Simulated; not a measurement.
# InPtF6Se, a composed functional: a self-consistent calculation at fixed positions

Program: an electronic-structure code (development build), plane waves with its own PAW datasets. The cell is a crystal's, with a point defect. It was generated, and needn't be a real material.

## Input

Lengths are in Å, energies in eV and positions fractional. Keys for the starting density, mixing and convergence are left out.

```yaml
crystal:
  lattice:
    - [3.830024, 2.149498, 2.602766]
    - [-3.666147, 2.099436, 2.404851]
    - [0.038582, -4.34448, 2.584689]
  atoms:
    - { symbol: In, position: [0.017722, 0.993631, 0.996615] }
    - { symbol: Pt, position: [0.551311, 0.501699, 0.510363] }
    - { symbol: F, position: [0.717169, 0.815718, 0.107156] }
    - { symbol: F, position: [0.104557, 0.716654, 0.783433] }
    - { symbol: F, position: [0.794954, 0.09676, 0.711635] }
    - { symbol: F, position: [0.276378, 0.215108, 0.925777] }
    - { symbol: F, position: [0.907218, 0.312061, 0.213242] }
    - { symbol: F, position: [0.238579, 0.887567, 0.288993] }
    - { symbol: Se, position: [0.916199, 0.780741, 0.445897] }
kpoints:
  mp_grid: { grid: [2, 3, 2], shift: [0, 0, 0] }
magnetization:
  spin_polarized: false
scf:
  occupations: { method: fermi_dirac, width: 0.0294 }
hamiltonian:
  pseudopotentials: { kind: paw }
  xc:
    exchange: pbe
    correlation: pbe
    exx: { coeff: 0.437, omega: 0.287 }
basis:
  ecutwfc: 420
```

## Result

The hybrid ran on the mesh above. Its free energy and density were then corrected to a 4×4×4 mesh, by adding the change that a PBE run showed between the two meshes.

- Free energy: -28438.2925 eV per cell, -3159.8103 eV per atom (its zero depends on the PAW datasets)
- Valence electrons: 89
- k-points at the start of the run: 8
- Spin: not polarised

Electrons near each atom are the smooth valence density's integral over a sphere (radii in Å: In 1.40, Pt 1.40, F 0.96, Se 1.40). The spheres may overlap, only waves up to 11 Å⁻¹ are summed, and the values aren't ionic charges.

| Atom | Electrons |
|---|---|
| In 1 | 14.10 |
| Pt 2 | 16.78 |
| F 3 | 6.88 |
| F 4 | 6.94 |
| F 5 | 6.82 |
| F 6 | 6.97 |
| F 7 | 6.80 |
| F 8 | 6.85 |
| Se 9 | 15.52 |

Long-wave Fourier components of the smooth valence density, as its integral over the cell times exp(-iG·r), in electrons:

| h k l | d, Å | Re | Im |
|---|---|---|---|
| 1 0 0 | 5.028 | 18.0 | 9.72 |
| 0 0 1 | 4.984 | -6.40 | -4.35 |
| 0 1 0 | 4.772 | 8.31 | 13.7 |
| 1 0 -1 | 3.760 | 7.40 | -8.87 |
| 1 -1 0 | 3.744 | 24.3 | -12.6 |
| 0 1 -1 | 3.713 | 13.4 | -11.3 |
| 1 0 1 | 3.354 | 13.3 | -13.6 |
| 1 1 0 | 3.235 | 15.9 | 5.63 |
| 0 1 1 | 3.231 | 23.0 | -12.2 |
| 1 -1 1 | 3.028 | -4.55 | 10.1 |
| 1 -1 -1 | 2.959 | 0.16 | 10.2 |
| 1 1 -1 | 2.947 | 3.04 | -9.87 |
| 1 1 1 | 2.527 | -20.1 | -1.20 |
| 2 0 0 | 2.514 | 3.17 | 2.55 |

This state isn't known to be the ground state.
